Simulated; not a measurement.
# Sc2Fe2O6, r2SCAN: a self-consistent calculation at fixed positions

Program: an electronic-structure code (development build), plane waves with its own PAW datasets. The cell is strained, with displaced atoms. It was generated, and needn't be a real material.

## Input

Lengths are in Å, energies in eV and positions fractional. Keys for the starting density, mixing and convergence are left out.

```yaml
crystal:
  lattice:
    - [2.541828, 4.469834, -0.009714]
    - [-2.541525, 4.46966, -0.035105]
    - [0.022596, -3.002959, 4.586434]
  atoms:
    - { symbol: Sc, position: [0.215615, 0.196965, 0.624708] }
    - { symbol: Sc, position: [0.695108, 0.70796, 0.110621] }
    - { symbol: Fe, position: [0.986138, 0.995803, 0.98966] }
    - { symbol: Fe, position: [0.530129, 0.498596, 0.53305] }
    - { symbol: O, position: [0.134126, 0.390821, 0.322144] }
    - { symbol: O, position: [0.803878, 0.10787, 0.289819] }
    - { symbol: O, position: [0.393813, 0.792321, 0.318601] }
    - { symbol: O, position: [0.298037, 0.883551, 0.814338] }
    - { symbol: O, position: [0.909275, 0.61722, 0.833664] }
    - { symbol: O, position: [0.617106, 0.283234, 0.803663] }
kpoints:
  mp_grid: { grid: [4, 4, 4], shift: [0.5, 0.0, 0.5] }
magnetization:
  spin_polarized: false
scf:
  occupations: { method: fermi_dirac }
  lower_state_search: "off"
hamiltonian:
  pseudopotentials: { kind: paw }
  xc: r2scan
basis:
  ecutwfc: 500
```

## Result

- Free energy: -16672.3572 eV per cell, -1667.2357 eV per atom (its zero depends on the PAW datasets)
- Energy extrapolated to zero smearing: -16672.1762 eV per cell
- Valence electrons: 90
- k-points at the start of the run: 32
- Spin: not polarised

Electrons near each atom are the smooth valence density's integral over a sphere (radii in Å: Sc 1.40, Fe 1.40, O 0.95). The spheres may overlap, only waves up to 11 Å⁻¹ are summed, and the values aren't ionic charges.

| Atom | Electrons |
|---|---|
| Sc 1 | 10.23 |
| Sc 2 | 10.25 |
| Fe 3 | 16.34 |
| Fe 4 | 16.13 |
| O 5 | 5.70 |
| O 6 | 5.75 |
| O 7 | 5.74 |
| O 8 | 5.79 |
| O 9 | 5.80 |
| O 10 | 5.80 |

Long-wave Fourier components of the smooth valence density, as the integral over the cell of the density times exp(-iG·r), in electrons:

| h k l | d, Å | Re | Im |
|---|---|---|---|
| 0 0 1 | 4.571 | 1.36 | 3.85 |
| 1 1 -1 | 4.262 | -0.02 | 0.87 |
| 1 0 0 | 4.210 | -0.73 | 2.42 |
| 0 1 0 | 4.189 | 0.82 | 0.75 |
| 0 1 -1 | 3.737 | 14.4 | 13.5 |
| 1 1 0 | 3.727 | 14.9 | -10.9 |
| 1 0 -1 | 3.708 | 15.3 | 12.8 |
| 1 1 -2 | 2.734 | 20.9 | -6.92 |
| 1 0 1 | 2.714 | 23.1 | 7.88 |
| 0 1 1 | 2.691 | 22.9 | 8.64 |
| 2 1 -1 | 2.571 | 19.1 | 0.59 |
| 1 2 -1 | 2.571 | 21.0 | 0.72 |
| 1 -1 0 | 2.542 | 19.8 | -0.83 |
| 0 1 -2 | 2.345 | 0.68 | -1.77 |

This state isn't known to be the ground state. Spin polarisation was switched off, and a magnetic state may lie much lower.
